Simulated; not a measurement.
# Ag2Ga2S4, PBE: a self-consistent calculation at fixed positions

Program: an electronic-structure code (development build), plane waves with its own PAW datasets. The cell is strained, with displaced atoms. It was generated, and needn't be a real material.

## Input

Lengths are in Å, energies in eV and positions fractional. Keys for the starting density, mixing and convergence are left out.

```yaml
crystal:
  lattice:
    - [0.032025, 5.874921, -0.080829]
    - [5.763833, 0.032025, -0.005564]
    - [2.902906, 3.025782, -5.134714]
  atoms:
    - { symbol: Ag, position: [0.017229, 0.00625, 0.970648] }
    - { symbol: Ag, position: [0.740394, 0.246035, 0.537321] }
    - { symbol: Ga, position: [0.501011, 0.484813, 0.048576] }
    - { symbol: Ga, position: [0.26693, 0.709109, 0.531512] }
    - { symbol: S, position: [0.367944, 0.431794, 0.74458] }
    - { symbol: S, position: [0.64155, 0.125874, 0.257062] }
    - { symbol: S, position: [0.90969, 0.895241, 0.708036] }
    - { symbol: S, position: [0.143881, 0.63462, 0.301131] }
kpoints:
  mp_grid: { grid: [4, 4, 4], shift: [0.0, 0.5, 0.5] }
magnetization:
  spin_polarized: false
scf:
  occupations: { method: gaussian, width: 0.0195 }
  lower_state_search: "off"
hamiltonian:
  pseudopotentials: { kind: paw }
  xc: pbe
basis:
  ecutwfc: 420
```

## Result

- Free energy: -26357.4026 eV per cell, -3294.6753 eV per atom (its zero depends on the PAW datasets)
- Energy extrapolated to zero smearing: -26357.4026 eV per cell
- Valence electrons: 88
- k-points at the start of the run: 32
- Spin: not polarised

Electrons near each atom are the smooth valence density's integral over a sphere (radii in Å: Ag 1.40, Ga 1.40, S 1.32). The spheres may overlap, only waves up to 11 Å⁻¹ are summed, and the values aren't ionic charges.

| Atom | Electrons |
|---|---|
| Ag 1 | 18.11 |
| Ag 2 | 18.17 |
| Ga 3 | 11.85 |
| Ga 4 | 12.75 |
| S 5 | 5.70 |
| S 6 | 5.36 |
| S 7 | 5.43 |
| S 8 | 5.42 |

Long-wave Fourier components of the smooth valence density, as the integral over the cell of the density times exp(-iG·r), in electrons:

| h k l | d, Å | Re | Im |
|---|---|---|---|
| 1 0 1 | 5.150 | 5.70 | 0.51 |
| 0 0 1 | 5.090 | -3.11 | 5.72 |
| 1 0 0 | 5.027 | 3.65 | 2.56 |
| 0 1 1 | 5.019 | 8.48 | 6.89 |
| 0 1 0 | 5.012 | 2.49 | -6.13 |
| 1 1 1 | 4.136 | -0.46 | -0.04 |
| 1 -1 0 | 4.091 | 0.26 | 2.85 |
| 1 1 2 | 3.243 | 39.6 | -19.7 |
| 1 -1 1 | 3.218 | 42.3 | 1.51 |
| 1 1 0 | 3.178 | 47.2 | 12.5 |
| 1 -1 -1 | 3.161 | 44.1 | -10.5 |
| 1 0 2 | 2.974 | 7.37 | 12.4 |
| 2 0 1 | 2.937 | 31.8 | -6.08 |
| 0 1 2 | 2.926 | -0.17 | 4.29 |

This state isn't known to be the ground state.
